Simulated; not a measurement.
# Li2Nb2O6, a composed functional: a self-consistent calculation at fixed positions

Program: an electronic-structure code (development build), plane waves with its own PAW datasets. The cell is a known structure type with other elements put in, at an estimated volume. It was generated, and needn't be a real material.

## Input

Lengths are in Å, energies in eV and positions fractional. Keys for the starting density, mixing and convergence are left out.

```yaml
crystal:
  lattice:
    - [2.58728679, 4.48130656, 0.0]
    - [-2.58728679, 4.48130656, 0.0]
    - [0.0, -2.98753804, 4.61266898]
  atoms:
    - { symbol: Li, position: [0.2808, 0.2808, 0.8424] }
    - { symbol: Li, position: [0.7808, 0.7808, 0.3424] }
    - { symbol: Nb, position: [0.0009, 0.0009, 0.0027] }
    - { symbol: Nb, position: [0.5009, 0.5009, 0.5027] }
    - { symbol: O, position: [0.11927, 0.3637, 0.2094] }
    - { symbol: O, position: [0.72643, 0.11927, 0.2094] }
    - { symbol: O, position: [0.3637, 0.72643, 0.2094] }
    - { symbol: O, position: [0.22643, 0.8637, 0.7094] }
    - { symbol: O, position: [0.8637, 0.61927, 0.7094] }
    - { symbol: O, position: [0.61927, 0.22643, 0.7094] }
kpoints:
  mp_grid: { grid: [4, 4, 4], shift: [0.0, 0.0, 0.0] }
magnetization:
  spin_polarized: false
scf:
  occupations: { method: fermi_dirac, width: 0.0521 }
  lower_state_search: "off"
hamiltonian:
  pseudopotentials: { kind: paw }
  xc: { exchange: r2scan, correlation: pbesol }
basis:
  ecutwfc: 500
```

## Result

- Free energy: -12984.8229 eV per cell, -1298.4823 eV per atom (its zero depends on the PAW datasets)
- Energy extrapolated to zero smearing: -12984.8229 eV per cell
- Valence electrons: 68
- k-points at the start of the run: 13
- Spin: not polarised

Electrons near each atom are the smooth valence density's integral over a sphere (radii in Å: Li 1.40, Nb 1.40, O 0.95). The spheres may overlap, only waves up to 11 Å⁻¹ are summed, and the values aren't ionic charges.

| Atom | Electrons |
|---|---|
| Li 1 | 3.17 |
| Li 2 | 3.17 |
| Nb 3 | 11.93 |
| Nb 4 | 11.93 |
| O 5 | 5.82 |
| O 6 | 5.82 |
| O 7 | 5.82 |
| O 8 | 5.82 |
| O 9 | 5.82 |
| O 10 | 5.82 |

Long-wave Fourier components of the smooth valence density, as its integral over the cell times exp(-iG·r), in electrons:

| h k l | d, Å | Re | Im |
|---|---|---|---|
| 1 0 -1 | 3.761 | 16.4 | -3.19 |
| 0 1 -1 | 3.761 | 16.4 | -3.19 |
| 1 1 0 | 3.761 | 16.4 | 3.19 |
| 0 1 1 | 2.738 | 10.5 | -3.20 |
| 1 0 1 | 2.738 | 10.5 | -3.20 |
| 1 1 -2 | 2.738 | 10.5 | 3.20 |
| 1 -1 0 | 2.587 | 3.07 | 0.00 |
| 2 1 -1 | 2.587 | 3.07 | 0.00 |
| 1 2 -1 | 2.587 | 3.07 | 0.00 |
| 0 0 2 | 2.306 | -10.9 | -8.08 |
| 2 1 -2 | 2.256 | 16.4 | -4.32 |
| 1 2 0 | 2.256 | 16.4 | 4.32 |
| 1 2 -2 | 2.256 | -16.4 | 4.32 |
| 1 -1 1 | 2.256 | 16.4 | 4.32 |

This state isn't known to be the ground state.
